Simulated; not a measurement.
# Au2Cl2H8N4Na4, PBE: a self-consistent calculation at fixed positions

Program: an electronic-structure code (development build), plane waves with its own PAW datasets. The cell is a stack of two films. It was generated, and needn't be a real material.

## Input

Lengths are in Å, energies in eV and positions fractional. Keys for the starting density, mixing and convergence are left out.

```yaml
crystal:
  lattice:
    - [6.744066, 0.014905, 0.008391]
    - [2.636504, -5.488883, -0.002162]
    - [0.013909, 0.011022, 11.197583]
  atoms:
    - { symbol: Au, position: [0.775828, 0.996111, 0.296848] }
    - { symbol: Au, position: [0.134383, 0.799283, 0.178722] }
    - { symbol: Cl, position: [0.445114, 0.15491, 0.405116] }
    - { symbol: Cl, position: [0.458341, 0.639441, 0.073937] }
    - { symbol: H, position: [0.342281, 0.547341, 0.719254] }
    - { symbol: H, position: [0.557466, 0.358004, 0.706628] }
    - { symbol: H, position: [0.680662, 0.730271, 0.833862] }
    - { symbol: H, position: [0.567395, 0.686893, 0.937178] }
    - { symbol: H, position: [0.089746, 0.947241, 0.752597] }
    - { symbol: H, position: [0.894121, 0.123037, 0.774147] }
    - { symbol: H, position: [0.748032, 0.78052, 0.634238] }
    - { symbol: H, position: [0.866693, 0.798904, 0.534646] }
    - { symbol: "N", position: [0.410667, 0.418819, 0.668966] }
    - { symbol: "N", position: [0.66827, 0.747947, 0.924733] }
    - { symbol: "N", position: [0.033193, 0.073848, 0.801669] }
    - { symbol: "N", position: [0.752895, 0.742806, 0.560525] }
    - { symbol: Na, position: [0.997633, 0.810636, 0.957895] }
    - { symbol: Na, position: [0.070373, 0.358876, 0.626423] }
    - { symbol: Na, position: [0.934015, 0.337554, 0.992054] }
    - { symbol: Na, position: [0.366837, 0.152479, 0.841667] }
kpoints:
  mp_grid: { grid: [3, 4, 2], shift: [0.0, 0.5, 0.0] }
magnetization:
  spin_polarized: false
scf:
  occupations: { method: fermi_dirac }
  lower_state_search: "off"
hamiltonian:
  pseudopotentials: { kind: paw }
  xc: pbe
basis:
  ecutwfc: 420
```

## Result

- Free energy: -36063.9749 eV per cell, -1803.1987 eV per atom (its zero depends on the PAW datasets)
- Energy extrapolated to zero smearing: -36063.7885 eV per cell
- Valence electrons: 116
- k-points at the start of the run: 12
- Spin: not polarised

Electrons near each atom are the smooth valence density's integral over a sphere (radii in Å: Au 1.40, Cl 1.28, H 0.66, N 1.02, Na 1.40). The spheres may overlap, only waves up to 11 Å⁻¹ are summed, and the values aren't ionic charges.

| Atom | Electrons |
|---|---|
| Au 1 | 17.76 |
| Au 2 | 17.89 |
| Cl 3 | 6.11 |
| Cl 4 | 6.32 |
| H 5 | 1.21 |
| H 6 | 1.03 |
| H 7 | 0.98 |
| H 8 | 1.23 |
| H 9 | 1.27 |
| H 10 | 1.22 |
| H 11 | 1.36 |
| H 12 | 1.00 |
| N 13 | 5.26 |
| N 14 | 5.31 |
| N 15 | 5.48 |
| N 16 | 5.24 |
| Na 17 | 8.37 |
| Na 18 | 8.20 |
| Na 19 | 8.20 |
| Na 20 | 8.23 |

Long-wave Fourier components of the smooth valence density, as its integral over the cell times exp(-iG·r), in electrons:

| h k l | d, Å | Re | Im |
|---|---|---|---|
| 0 0 1 | 11.197 | 17.1 | -5.94 |
| 1 0 0 | 6.086 | 17.5 | 2.04 |
| 0 0 2 | 5.599 | -9.15 | 0.32 |
| 0 1 0 | 5.495 | 19.1 | 11.1 |
| 1 1 0 | 5.396 | 2.21 | 18.6 |
| 1 0 1 | 5.354 | 19.0 | -11.2 |
| 1 0 -1 | 5.340 | 2.61 | -2.97 |
| 0 1 -1 | 4.937 | -20.6 | 33.6 |
| 0 1 1 | 4.929 | 20.3 | -3.01 |
| 1 1 1 | 4.862 | 37.8 | -33.4 |
| 1 1 -1 | 4.859 | -4.57 | 10.4 |
| 1 0 2 | 4.127 | -16.5 | -2.96 |
| 1 0 -2 | 4.114 | 15.5 | 16.4 |
| 0 1 -2 | 3.925 | -32.3 | -20.7 |

This state isn't known to be the ground state.
